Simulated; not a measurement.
# K4ZnAs2Co, r2SCAN: a self-consistent calculation at fixed positions

Program: an electronic-structure code (development build), plane waves with its own PAW datasets. The cell is a crystal's, with a point defect. It was generated, and needn't be a real material.

## Input

Lengths are in Å, energies in eV and positions fractional. Keys for the starting density, mixing and convergence are left out.

```yaml
crystal:
  lattice:
    - [5.690676, -0.111576, 0.035687]
    - [2.748301, 5.037633, -0.145479]
    - [2.868549, 1.348494, 9.082416]
  atoms:
    - { symbol: K, position: [0.78249, 0.818113, 0.602903] }
    - { symbol: K, position: [0.196332, 0.20211, 0.354516] }
    - { symbol: K, position: [0.640932, 0.5971, 0.175301] }
    - { symbol: K, position: [0.410308, 0.344143, 0.850744] }
    - { symbol: Zn, position: [0.954428, 0.027145, 0.012049] }
    - { symbol: As, position: [0.91179, 0.897432, 0.246141] }
    - { symbol: As, position: [0.059571, 0.116433, 0.747218] }
    - { symbol: Co, position: [0.869111, 0.795593, 0.872809] }
kpoints:
  mp_grid: { grid: [4, 4, 2], shift: [0.5, 0.5, 0.5] }
magnetization:
  spin_polarized: false
scf:
  occupations: { method: fermi_dirac }
  lower_state_search: "off"
hamiltonian:
  pseudopotentials: { kind: paw }
  xc: r2scan
basis:
  ecutwfc: 500
```

## Result

- Free energy: -24355.6800 eV per cell, -3044.4600 eV per atom (its zero depends on the PAW datasets)
- Energy extrapolated to zero smearing: -24355.5534 eV per cell
- Valence electrons: 95
- k-points at the start of the run: 16
- Spin: not polarised

Electrons near each atom are the smooth valence density's integral over a sphere (radii in Å: K 1.40, Zn 1.40, As 1.40, Co 1.39). The spheres may overlap, only waves up to 11 Å⁻¹ are summed, and the values aren't ionic charges.

| Atom | Electrons |
|---|---|
| K 1 | 7.88 |
| K 2 | 7.83 |
| K 3 | 7.86 |
| K 4 | 7.88 |
| Zn 5 | 11.53 |
| As 6 | 14.19 |
| As 7 | 14.02 |
| Co 8 | 16.39 |

Long-wave Fourier components of the smooth valence density, as its integral over the cell times exp(-iG·r), in electrons:

| h k l | d, Å | Re | Im |
|---|---|---|---|
| 0 0 1 | 9.104 | 20.1 | 8.62 |
| 0 1 0 | 5.055 | 30.1 | 9.94 |
| 1 0 0 | 4.926 | 36.7 | 18.0 |
| 1 0 1 | 4.798 | 11.4 | 15.3 |
| 1 1 1 | 4.790 | 9.89 | 6.43 |
| 0 1 1 | 4.667 | 9.70 | 9.57 |
| 1 1 0 | 4.631 | 2.59 | 14.6 |
| 0 0 2 | 4.552 | -21.7 | 13.3 |
| 0 1 -1 | 4.208 | 0.20 | 2.61 |
| 1 0 -1 | 3.981 | 6.79 | 3.56 |
| 1 1 2 | 3.933 | -16.2 | -5.27 |
| 1 0 2 | 3.785 | -0.07 | 7.92 |
| 1 1 -1 | 3.681 | 13.8 | 14.3 |
| 0 1 2 | 3.608 | -0.01 | 3.09 |

This state isn't known to be the ground state.
